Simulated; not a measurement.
# Ni2Sb, a composed functional: a self-consistent calculation at fixed positions

Program: an electronic-structure code (development build), plane waves with its own PAW datasets. The cell is a known structure type with other elements put in, then strained and with its atoms displaced. It was generated, and needn't be a real material.

## Input

Lengths are in Å, energies in eV and positions fractional. Keys for the starting density, mixing and convergence are left out.

```yaml
crystal:
  lattice:
    - [0.026046, 2.894204, 2.869717]
    - [2.895168, -0.015274, 2.911036]
    - [2.860384, 2.90074, 0.01951]
  atoms:
    - { symbol: Ni, position: [0.287718, 0.325712, 0.192827] }
    - { symbol: Sb, position: [0.480847, 0.461401, 0.451154] }
    - { symbol: Ni, position: [0.027603, 0.990732, 0.016015] }
kpoints:
  mp_grid: { grid: [5, 5, 5], shift: [0.0, 0.0, 0.5] }
magnetization:
  spin_polarized: false
scf:
  occupations: { method: fermi_dirac, width: 0.1455 }
  lower_state_search: "off"
hamiltonian:
  pseudopotentials: { kind: paw }
  xc:
    exchange: { pbe: { weight: 1.0, kappa: 1.088, mu: 0.2602 } }
    correlation: { pbe: { weight: 1.0, beta: 0.0798 } }
basis:
  ecutwfc: 420
```

## Result

- Free energy: -18231.3980 eV per cell, -6077.1327 eV per atom (its zero depends on the PAW datasets)
- Energy extrapolated to zero smearing: -18231.3098 eV per cell
- Valence electrons: 51
- k-points at the start of the run: 63
- Spin: not polarised

Electrons near each atom are the smooth valence density's integral over a sphere (radii in Å: Ni 1.38, Sb 1.40). The spheres may overlap, only waves up to 11 Å⁻¹ are summed, and the values aren't ionic charges.

| Atom | Electrons |
|---|---|
| Ni 1 | 18.49 |
| Sb 2 | 13.70 |
| Ni 3 | 17.70 |

Long-wave Fourier components of the smooth valence density, as its integral over the cell times exp(-iG·r), in electrons:

| h k l | d, Å | Re | Im |
|---|---|---|---|
| 0 1 0 | 3.365 | -1.69 | -14.2 |
| 1 1 1 | 3.341 | 11.5 | 4.35 |
| 0 0 1 | 3.311 | 10.1 | -17.7 |
| 1 0 0 | 3.301 | 1.17 | -17.5 |
| 1 0 1 | 2.905 | 7.37 | -1.71 |
| 1 1 0 | 2.880 | 11.1 | 10.3 |
| 0 1 1 | 2.864 | 7.29 | 5.44 |
| 0 1 -1 | 2.053 | 23.8 | -6.63 |
| 1 2 1 | 2.053 | 21.4 | -4.85 |
| 1 -1 0 | 2.043 | 26.8 | -0.67 |
| 2 1 1 | 2.038 | 22.8 | -5.78 |
| 1 1 2 | 2.037 | 24.0 | 1.59 |
| 1 0 -1 | 2.010 | 25.0 | -7.76 |
| 1 -1 1 | 1.757 | 9.16 | -11.6 |

This state isn't known to be the ground state.
